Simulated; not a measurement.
# K2PdCl4, PBE with spin-orbit coupling: a self-consistent calculation at fixed positions

Program: an electronic-structure code (development build), plane waves with its own PAW datasets. The cell matches entry 1010082 of the Crystallography Open Database, at 0.977 times its volume per atom.

## Input

Lengths are in Å, energies in eV and positions fractional. Keys for the starting density, mixing and convergence are left out.

```yaml
crystal:
  lattice:
    - [6.986027, 0.0, 0.0]
    - [0.0, 6.986027, 0.0]
    - [0.0, 0.0, 4.068567]
  atoms:
    - { symbol: K, position: [0.0, 0.5, 0.5] }
    - { symbol: K, position: [0.5, 0.0, 0.5] }
    - { symbol: Pd, position: [0.0, 0.0, 0.0], spin: 1, spin_axis: [0.0, 0.0, 1.0] }
    - { symbol: Cl, position: [0.23, 0.23, 0.0] }
    - { symbol: Cl, position: [0.77, 0.23, 0.0] }
    - { symbol: Cl, position: [0.77, 0.77, 0.0] }
    - { symbol: Cl, position: [0.23, 0.77, 0.0] }
kpoints:
  mp_grid: { grid: [3, 3, 5], shift: [0.0, 0.0, 0.0] }
magnetization:
  noncollinear: true
  spin_orbit: true
scf:
  occupations: { method: fermi_dirac }
hamiltonian:
  pseudopotentials: { kind: paw_fr }
  xc: pbe
basis:
  ecutwfc: 420
```

## Result

- Free energy: -14378.2103 eV per cell, -2054.0300 eV per atom (its zero depends on the PAW datasets)
- Energy extrapolated to zero smearing: -14378.2102 eV per cell
- Valence electrons: 64
- k-points at the start of the run: 9
- Spin: spinor wavefunctions, with every site's spin moment under 0.01 μB

Electrons near each atom are the smooth valence density's integral over a sphere (radii in Å: K 1.40, Pd 1.40, Cl 1.28). The spheres may overlap, only waves up to 11 Å⁻¹ are summed, and the values aren't ionic charges.

| Atom | Electrons |
|---|---|
| K 1 | 7.82 |
| K 2 | 7.82 |
| Pd 3 | 17.53 |
| Cl 4 | 6.28 |
| Cl 5 | 6.28 |
| Cl 6 | 6.28 |
| Cl 7 | 6.28 |

Long-wave Fourier components of the smooth valence density, as its integral over the cell times exp(-iG·r), in electrons:

| h k l | d, Å | Re | Im |
|---|---|---|---|
| 0 1 0 | 6.986 | 19.5 | 0.00 |
| 1 0 0 | 6.986 | 19.5 | 0.00 |
| 1 1 0 | 4.940 | 1.51 | 0.00 |
| 1 -1 0 | 4.940 | 1.51 | 0.00 |
| 0 0 1 | 4.069 | 20.7 | 0.00 |
| 0 1 1 | 3.516 | 15.0 | 0.00 |
| 0 1 -1 | 3.516 | 15.0 | 0.00 |
| 1 0 1 | 3.516 | 15.0 | 0.00 |
| 1 0 -1 | 3.516 | 15.0 | 0.00 |
| 0 2 0 | 3.493 | 7.80 | 0.00 |
| 2 0 0 | 3.493 | 7.80 | 0.00 |
| 1 1 1 | 3.140 | 22.6 | 0.00 |
| 1 1 -1 | 3.140 | 22.6 | 0.00 |
| 1 -1 1 | 3.140 | 22.6 | 0.00 |

This state isn't known to be the ground state.
